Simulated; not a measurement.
# Al2HgS4Cr, r2SCAN +U: a self-consistent calculation at fixed positions

Program: an electronic-structure code (development build), plane waves with its own PAW datasets. The cell is a crystal's, with a point defect. It was generated, and needn't be a real material.

## Input

Lengths are in Å, energies in eV and positions fractional. Keys for the starting density, mixing and convergence are left out.

```yaml
crystal:
  lattice:
    - [-0.032968, 5.618424, 0.001772]
    - [5.557429, -0.032968, -0.004081]
    - [2.766045, 2.791071, -5.257124]
  atoms:
    - { symbol: Al, position: [0.523424, 0.524045, 0.990398] }
    - { symbol: Hg, position: [0.024181, 0.997422, 0.988052] }
    - { symbol: Al, position: [0.710796, 0.256348, 0.531837] }
    - { symbol: S, position: [0.404189, 0.397741, 0.737631] }
    - { symbol: S, position: [0.577707, 0.129282, 0.299812] }
    - { symbol: S, position: [0.855846, 0.88969, 0.746279] }
    - { symbol: S, position: [0.164941, 0.598602, 0.277623] }
    - { symbol: Cr, position: [0.515494, 0.946093, 0.946532] }
kpoints:
  mp_grid: { grid: [4, 4, 4], shift: [0.0, 0.0, 0.0] }
magnetization:
  spin_polarized: false
scf:
  occupations: { method: tetrahedron }
  lower_state_search: "off"
hamiltonian:
  pseudopotentials: { kind: paw }
  xc: r2scan
  hubbard:
    projectors: all-electron-ortho-atomic
    sites: [{ species: Cr, l: d, u: 3.1, j: 0.58 }]
total_charge: 1
basis:
  ecutwfc: 500
```

## Result

- Free energy: -21920.1956 eV per cell, -2740.0245 eV per atom (its zero depends on the PAW datasets)
- Valence electrons: 63
- k-points at the start of the run: 36
- Spin: not polarised

Electrons near each atom are the smooth valence density's integral over a sphere (radii in Å: Al 1.40, Hg 1.40, S 1.32, Cr 1.40). The spheres may overlap, only waves up to 11 Å⁻¹ are summed, and the values aren't ionic charges.

| Atom | Electrons |
|---|---|
| Al 1 | 2.51 |
| Hg 2 | 18.63 |
| Al 3 | 2.61 |
| S 4 | 5.51 |
| S 5 | 5.28 |
| S 6 | 5.91 |
| S 7 | 5.41 |
| Cr 8 | 14.23 |

Eigenvalues of the Hubbard occupation matrices (for one spin):

- Cr 8 3d: 0.17 0.18 0.56 0.81 0.91

Long-wave Fourier components of the smooth valence density, as its integral over the cell times exp(-iG·r), in electrons:

| h k l | d, Å | Re | Im |
|---|---|---|---|
| 0 0 1 | 5.256 | 25.4 | 5.90 |
| 1 0 0 | 4.956 | -0.09 | -0.50 |
| 1 0 1 | 4.954 | 1.86 | -4.74 |
| 0 1 1 | 4.916 | 23.5 | 11.7 |
| 0 1 0 | 4.910 | 25.3 | 2.50 |
| 1 -1 0 | 3.974 | 5.19 | 2.84 |
| 1 1 1 | 3.928 | 5.76 | -7.65 |
| 1 -1 -1 | 3.172 | 7.92 | -6.55 |
| 1 -1 1 | 3.168 | 5.16 | 10.8 |
| 1 1 2 | 3.147 | 5.77 | -18.7 |
| 1 1 0 | 3.145 | 4.79 | 7.10 |
| 1 0 -1 | 2.974 | 5.71 | 0.91 |
| 1 0 2 | 2.972 | 5.38 | -5.04 |
| 0 1 2 | 2.966 | 17.3 | 10.5 |

This state isn't known to be the ground state.
